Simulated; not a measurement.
# Pb4Pt4, r2SCAN: a self-consistent calculation at fixed positions

Program: an electronic-structure code (development build), plane waves with its own PAW datasets. The cell is disordered. It was generated, and needn't be a real material.

## Input

Lengths are in Å, energies in eV and positions fractional. Keys for the starting density, mixing and convergence are left out.

```yaml
crystal:
  lattice:
    - [5.812363, -0.743369, -0.243377]
    - [-0.174988, 6.300806, -0.91679]
    - [-0.813691, -0.013397, 5.110595]
  atoms:
    - { symbol: Pb, position: [0.590976, 0.206856, 0.374706] }
    - { symbol: Pb, position: [0.078431, 0.277465, 0.011985] }
    - { symbol: Pb, position: [0.828218, 0.645976, 0.415784] }
    - { symbol: Pb, position: [0.121828, 0.064001, 0.481173] }
    - { symbol: Pt, position: [0.973225, 0.778358, 0.96523] }
    - { symbol: Pt, position: [0.396054, 0.76579, 0.285064] }
    - { symbol: Pt, position: [0.623718, 0.394107, 0.912878] }
    - { symbol: Pt, position: [0.241246, 0.518688, 0.63544] }
kpoints:
  mp_grid: { grid: [3, 3, 4], shift: [0.5, 0.0, 0.5] }
magnetization:
  spin_polarized: false
scf:
  occupations: { method: cold, width: 0.0125 }
  lower_state_search: "off"
hamiltonian:
  pseudopotentials: { kind: paw }
  xc: r2scan
basis:
  ecutwfc: 500
```

## Result

- Free energy: -97828.4705 eV per cell, -12228.5588 eV per atom (its zero depends on the PAW datasets)
- Energy extrapolated to zero smearing: -97828.4706 eV per cell
- Valence electrons: 128
- k-points at the start of the run: 18
- Spin: not polarised

Electrons near each atom are the smooth valence density's integral over a sphere (radii in Å: Pb 1.40, Pt 1.40). The spheres may overlap, only waves up to 11 Å⁻¹ are summed, and the values aren't ionic charges.

| Atom | Electrons |
|---|---|
| Pb 1 | 12.10 |
| Pb 2 | 12.06 |
| Pb 3 | 12.21 |
| Pb 4 | 12.17 |
| Pt 5 | 16.92 |
| Pt 6 | 16.92 |
| Pt 7 | 16.98 |
| Pt 8 | 16.94 |

Long-wave Fourier components of the smooth valence density, as its integral over the cell times exp(-iG·r), in electrons:

| h k l | d, Å | Re | Im |
|---|---|---|---|
| 0 1 0 | 6.204 | -19.1 | 5.39 |
| 1 0 0 | 5.657 | 6.76 | -8.49 |
| 0 0 1 | 4.996 | -2.67 | -7.48 |
| 1 -1 0 | 4.613 | 3.84 | -13.3 |
| 0 1 -1 | 4.272 | -15.3 | 12.6 |
| 1 0 -1 | 4.240 | 6.61 | 1.29 |
| 1 1 0 | 3.850 | 12.3 | 5.11 |
| 0 1 1 | 3.597 | 4.11 | -18.6 |
| 1 1 -1 | 3.523 | 23.5 | -1.54 |
| 1 -1 -1 | 3.479 | 4.09 | -19.8 |
| 1 0 1 | 3.390 | 11.9 | 20.7 |
| 1 -1 1 | 3.306 | 5.43 | -0.11 |
| 0 2 0 | 3.102 | -18.5 | 0.23 |
| 1 -2 0 | 2.953 | 2.50 | -1.89 |

This state isn't known to be the ground state.
